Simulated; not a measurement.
# Sc4Ga12, a composed functional: a self-consistent calculation at fixed positions

Program: an electronic-structure code (development build), plane waves with its own PAW datasets. The cell is a slab in vacuum. It was generated, and needn't be a real material.

## Input

Lengths are in Å, energies in eV and positions fractional. Keys for the starting density, mixing and convergence are left out.

```yaml
crystal:
  lattice:
    - [4.001705, 0.0, 0.0]
    - [0.020077, 5.672278, 0.0]
    - [0.0, 0.0, 22.03315]
  atoms:
    - { symbol: Sc, position: [0.999795, 0.619134, 0.090485] }
    - { symbol: Sc, position: [0.011981, 0.16291, 0.220677] }
    - { symbol: Sc, position: [0.999418, 0.654176, 0.366145] }
    - { symbol: Sc, position: [0.010171, 0.143464, 0.496757] }
    - { symbol: Ga, position: [0.053561, 0.128353, 0.084765] }
    - { symbol: Ga, position: [0.981492, 0.644699, 0.224301] }
    - { symbol: Ga, position: [0.95355, 0.105765, 0.336057] }
    - { symbol: Ga, position: [0.96114, 0.579585, 0.471175] }
    - { symbol: Ga, position: [0.471697, 0.862225, 0.030344] }
    - { symbol: Ga, position: [0.434436, 0.365058, 0.179307] }
    - { symbol: Ga, position: [0.506458, 0.845181, 0.293117] }
    - { symbol: Ga, position: [0.413745, 0.405994, 0.409384] }
    - { symbol: Ga, position: [0.474563, 0.386465, 0.037079] }
    - { symbol: Ga, position: [0.559762, 0.905566, 0.158798] }
    - { symbol: Ga, position: [0.46739, 0.409979, 0.301002] }
    - { symbol: Ga, position: [0.49052, 0.846646, 0.409464] }
kpoints:
  mp_grid: { grid: [5, 3, 1], shift: [0.0, 0.5, 0.0] }
magnetization:
  spin_polarized: false
scf:
  occupations: { method: gaussian, width: 0.0175 }
  lower_state_search: "off"
hamiltonian:
  pseudopotentials: { kind: paw }
  xc: { exchange: r2scan, correlation: pbesol }
basis:
  ecutwfc: 500
```

## Result

- Free energy: -54118.6044 eV per cell, -3382.4128 eV per atom (its zero depends on the PAW datasets)
- Energy extrapolated to zero smearing: -54118.6038 eV per cell
- Valence electrons: 200
- k-points at the start of the run: 8
- Spin: not polarised

Electrons near each atom are the smooth valence density's integral over a sphere (radii in Å: Sc 1.40, Ga 1.40). The spheres may overlap, only waves up to 11 Å⁻¹ are summed, and the values aren't ionic charges.

| Atom | Electrons |
|---|---|
| Sc 1 | 9.64 |
| Sc 2 | 9.96 |
| Sc 3 | 10.19 |
| Sc 4 | 9.32 |
| Ga 5 | 12.11 |
| Ga 6 | 12.16 |
| Ga 7 | 12.20 |
| Ga 8 | 12.24 |
| Ga 9 | 11.98 |
| Ga 10 | 12.37 |
| Ga 11 | 12.30 |
| Ga 12 | 12.43 |
| Ga 13 | 12.01 |
| Ga 14 | 12.12 |
| Ga 15 | 12.32 |
| Ga 16 | 12.31 |

Long-wave Fourier components of the smooth valence density, as its integral over the cell times exp(-iG·r), in electrons:

| h k l | d, Å | Re | Im |
|---|---|---|---|
| 0 0 1 | 22.033 | -4.56 | -124 |
| 0 0 2 | 11.017 | 3.44 | 3.56 |
| 0 0 3 | 7.344 | 5.16 | -38.0 |
| 0 1 0 | 5.672 | -7.46 | 3.64 |
| 0 0 4 | 5.508 | 5.25 | -7.49 |
| 0 1 1 | 5.493 | 12.1 | -0.36 |
| 0 1 -1 | 5.493 | 5.85 | -7.53 |
| 0 1 2 | 5.043 | -12.3 | -7.05 |
| 0 1 -2 | 5.043 | 5.74 | 7.57 |
| 0 1 3 | 4.489 | 8.37 | 8.86 |
| 0 1 -3 | 4.489 | -1.20 | 2.45 |
| 0 0 5 | 4.407 | 2.85 | -22.4 |
| 1 0 0 | 4.002 | -8.18 | -9.28 |
| 0 1 4 | 3.952 | -12.4 | -14.3 |

This state isn't known to be the ground state.
